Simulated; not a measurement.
# Na8Cl7S, PBE: a self-consistent calculation at fixed positions

Program: an electronic-structure code (development build), plane waves with its own PAW datasets. The cell is a crystal's, with a point defect. It was generated, and needn't be a real material.

## Input

Lengths are in Å, energies in eV and positions fractional. Keys for the starting density, mixing and convergence are left out.

```yaml
crystal:
  lattice:
    - [0.0, 5.68070243, 5.68070243]
    - [5.68070243, 0.0, 5.68070243]
    - [5.68070243, 5.68070243, 0.0]
  atoms:
    - { symbol: Na, position: [0.0, 0.0, 0.0] }
    - { symbol: Na, position: [0.0, 0.0, 0.5] }
    - { symbol: Na, position: [0.0, 0.5, 0.0] }
    - { symbol: Na, position: [0.0, 0.5, 0.5] }
    - { symbol: Na, position: [0.5, 0.0, 0.0] }
    - { symbol: Na, position: [0.5, 0.0, 0.5] }
    - { symbol: Na, position: [0.5, 0.5, 0.0] }
    - { symbol: Na, position: [0.5, 0.5, 0.5] }
    - { symbol: Cl, position: [0.25, 0.25, 0.25] }
    - { symbol: Cl, position: [0.25, 0.25, 0.75] }
    - { symbol: Cl, position: [0.25, 0.75, 0.25] }
    - { symbol: Cl, position: [0.25, 0.75, 0.75] }
    - { symbol: Cl, position: [0.75, 0.25, 0.25] }
    - { symbol: Cl, position: [0.75, 0.25, 0.75] }
    - { symbol: Cl, position: [0.75, 0.75, 0.25] }
    - { symbol: S, position: [0.75, 0.75, 0.75], spin: 1.0 }
kpoints:
  mp_grid: { grid: [3, 3, 3], shift: [0.0, 0.0, 0.0] }
magnetization:
  spin_polarized: true
scf:
  occupations: { method: fermi_dirac, width: 0.0103 }
hamiltonian:
  pseudopotentials: { kind: paw }
  xc: pbe
basis:
  ecutwfc: 420
```

## Result

- Free energy: -20375.6210 eV per cell, -1273.4763 eV per atom (its zero depends on the PAW datasets)
- Energy extrapolated to zero smearing: -20375.6180 eV per cell
- Valence electrons: 127
- k-points at the start of the run: 4
- Spin: collinear
- Total spin moment of the cell: about 1.0 μB

Electrons near each atom are the smooth valence density's integral over a sphere (radii in Å: Na 1.40, Cl 1.28, S 1.32). The spheres may overlap, only waves up to 11 Å⁻¹ are summed, and the values aren't ionic charges. The spin moments are the program's own, from other spheres that don't overlap.

| Atom | Electrons | Spin moment, μB |
|---|---|---|
| Na 1 | 8.24 | 0.00 |
| Na 2 | 8.25 | 0.00 |
| Na 3 | 8.25 | 0.00 |
| Na 4 | 8.25 | 0.00 |
| Na 5 | 8.25 | 0.00 |
| Na 6 | 8.25 | 0.00 |
| Na 7 | 8.25 | 0.00 |
| Na 8 | 8.24 | 0.00 |
| Cl 9 | 6.24 | 0.00 |
| Cl 10 | 6.24 | 0.02 |
| Cl 11 | 6.24 | 0.02 |
| Cl 12 | 6.24 | 0.02 |
| Cl 13 | 6.24 | 0.02 |
| Cl 14 | 6.24 | 0.02 |
| Cl 15 | 6.24 | 0.02 |
| S 16 | 5.11 | 0.65 |

Long-wave Fourier components of the smooth valence density, as its integral over the cell times exp(-iG·r), in electrons:

| h k l | d, Å | Re | Im |
|---|---|---|---|
| 0 0 1 | 6.559 | 0.00 | -1.01 |
| 0 1 0 | 6.559 | 0.00 | -1.01 |
| 1 0 0 | 6.559 | 0.00 | -1.01 |
| 1 1 1 | 6.559 | 0.00 | 1.01 |
| 0 1 1 | 5.681 | 1.00 | 0.00 |
| 1 0 1 | 5.681 | 1.00 | 0.00 |
| 1 1 0 | 5.681 | 1.00 | 0.00 |
| 0 1 -1 | 4.017 | -1.01 | 0.00 |
| 1 0 -1 | 4.017 | -1.01 | 0.00 |
| 1 1 2 | 4.017 | -1.01 | 0.00 |
| 1 2 1 | 4.017 | -1.01 | 0.00 |
| 1 -1 0 | 4.017 | -1.01 | 0.00 |
| 2 1 1 | 4.017 | -1.01 | 0.00 |
| 0 1 2 | 3.426 | 0.00 | 1.00 |

This state isn't known to be the ground state.
